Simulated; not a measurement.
# Sr2Ag2Sn2, a composed functional: a self-consistent calculation at fixed positions

Program: an electronic-structure code (development build), plane waves with its own PAW datasets. The cell is a known structure type with other elements put in, at an estimated volume, with no exact symmetry. It was generated, and needn't be a real material.

## Input

Lengths are in Å, energies in eV and positions fractional. Keys for the starting density, mixing and convergence are left out.

```yaml
crystal:
  lattice:
    - [4.8046345, -0.03284905, 0.0356855]
    - [-2.43076471, 4.10373851, -0.0259838]
    - [0.06206109, -0.01634907, 8.3498902]
  atoms:
    - { symbol: Sr, position: [0.02209, 0.991679, 0.009531] }
    - { symbol: Sr, position: [0.022479, 0.028091, 0.492074] }
    - { symbol: Ag, position: [0.348623, 0.671554, 0.252293] }
    - { symbol: Ag, position: [0.663742, 0.337696, 0.784128] }
    - { symbol: Sn, position: [0.342245, 0.692092, 0.770117] }
    - { symbol: Sn, position: [0.687698, 0.364407, 0.254653] }
kpoints:
  mp_grid: { grid: [5, 5, 2], shift: [0.5, 0.5, 0.0] }
magnetization:
  spin_polarized: false
scf:
  occupations: { method: fermi_dirac }
  lower_state_search: "off"
hamiltonian:
  pseudopotentials: { kind: paw }
  xc: { exchange: pbe, correlation: pbe }
basis:
  ecutwfc: 420
```

## Result

- Free energy: -34320.5478 eV per cell, -5720.0913 eV per atom (its zero depends on the PAW datasets)
- Energy extrapolated to zero smearing: -34320.4698 eV per cell
- Valence electrons: 86
- k-points at the start of the run: 26
- Spin: not polarised

Electrons near each atom are the smooth valence density's integral over a sphere (radii in Å: Sr 1.40, Ag 1.40, Sn 1.40). The spheres may overlap, only waves up to 11 Å⁻¹ are summed, and the values aren't ionic charges.

| Atom | Electrons |
|---|---|
| Sr 1 | 8.07 |
| Sr 2 | 8.02 |
| Ag 3 | 18.15 |
| Ag 4 | 18.13 |
| Sn 5 | 12.33 |
| Sn 6 | 12.36 |

Long-wave Fourier components of the smooth valence density, as its integral over the cell times exp(-iG·r), in electrons:

| h k l | d, Å | Re | Im |
|---|---|---|---|
| 0 0 1 | 8.349 | 4.83 | -1.48 |
| 0 0 2 | 4.175 | -36.8 | 9.84 |
| 1 -1 0 | 4.167 | -11.8 | -1.75 |
| 1 0 0 | 4.117 | -13.7 | -0.21 |
| 0 1 0 | 4.087 | -13.0 | 1.52 |
| 1 -1 1 | 3.750 | 7.06 | -5.06 |
| 1 0 1 | 3.708 | -9.00 | 0.46 |
| 1 -1 -1 | 3.706 | -11.0 | -0.92 |
| 1 0 -1 | 3.677 | 5.02 | 2.59 |
| 0 1 -1 | 3.676 | -10.1 | -1.91 |
| 0 1 1 | 3.665 | 6.85 | 1.59 |
| 1 -1 2 | 2.971 | 30.8 | -4.95 |
| 1 0 2 | 2.947 | 26.3 | -5.96 |
| 1 -1 -2 | 2.928 | 24.6 | 3.10 |

This state isn't known to be the ground state.
